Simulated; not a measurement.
# Ca2H2Cl2, BLYP: a self-consistent calculation at fixed positions

Program: an electronic-structure code (development build), plane waves with its own PAW datasets. The cell is a known structure type with other elements put in, at an estimated volume. It was generated, and needn't be a real material.

## Input

Lengths are in Å, energies in eV and positions fractional. Keys for the starting density, mixing and convergence are left out.

```yaml
crystal:
  lattice:
    - [3.723465, 0.0, 0.0]
    - [0.0, 3.723465, 0.0]
    - [0.0, 0.0, 7.635131]
  atoms:
    - { symbol: Ca, position: [0.0, 0.5, 0.14] }
    - { symbol: Ca, position: [0.5, 0.0, 0.86] }
    - { symbol: H, position: [0.0, 0.0, 0.0] }
    - { symbol: H, position: [0.5, 0.5, 0.0] }
    - { symbol: Cl, position: [0.0, 0.5, 0.67] }
    - { symbol: Cl, position: [0.5, 0.0, 0.33] }
kpoints:
  mp_grid: { grid: [5, 5, 3], shift: [0.5, 0.5, 0.0] }
magnetization:
  spin_polarized: false
scf:
  occupations: { method: fermi_dirac, width: 0.0337 }
  lower_state_search: "off"
hamiltonian:
  pseudopotentials: { kind: paw }
  xc: blyp
total_charge: 2
basis:
  ecutwfc: 420
```

## Result

- Free energy: -5861.8326 eV per cell, -976.9721 eV per atom (its zero depends on the PAW datasets)
- Energy extrapolated to zero smearing: -5861.8142 eV per cell
- Valence electrons: 34
- k-points at the start of the run: 12
- Spin: not polarised

Electrons near each atom are the smooth valence density's integral over a sphere (radii in Å: Ca 1.40, H 0.66, Cl 1.28). The spheres may overlap, only waves up to 11 Å⁻¹ are summed, and the values aren't ionic charges.

| Atom | Electrons |
|---|---|
| Ca 1 | 8.36 |
| Ca 2 | 8.36 |
| H 3 | 0.66 |
| H 4 | 0.66 |
| Cl 5 | 5.83 |
| Cl 6 | 5.83 |

Long-wave Fourier components of the smooth valence density, as its integral over the cell times exp(-iG·r), in electrons:

| h k l | d, Å | Re | Im |
|---|---|---|---|
| 0 0 1 | 7.635 | 7.05 | 0.00 |
| 0 0 2 | 3.818 | -5.56 | 0.00 |
| 0 1 1 | 3.347 | 0.00 | 2.49 |
| 0 1 -1 | 3.347 | 0.00 | -2.49 |
| 1 0 1 | 3.347 | 0.00 | -2.49 |
| 1 0 -1 | 3.347 | 0.00 | 2.49 |
| 0 1 2 | 2.666 | 0.00 | 14.7 |
| 0 1 -2 | 2.666 | 0.00 | -14.7 |
| 1 0 2 | 2.666 | 0.00 | -14.7 |
| 1 0 -2 | 2.666 | 0.00 | 14.7 |
| 1 1 0 | 2.633 | -14.0 | 0.00 |
| 1 -1 0 | 2.633 | -14.0 | 0.00 |
| 0 0 3 | 2.545 | -2.07 | 0.00 |
| 1 1 1 | 2.489 | -2.47 | 0.00 |

This state isn't known to be the ground state.
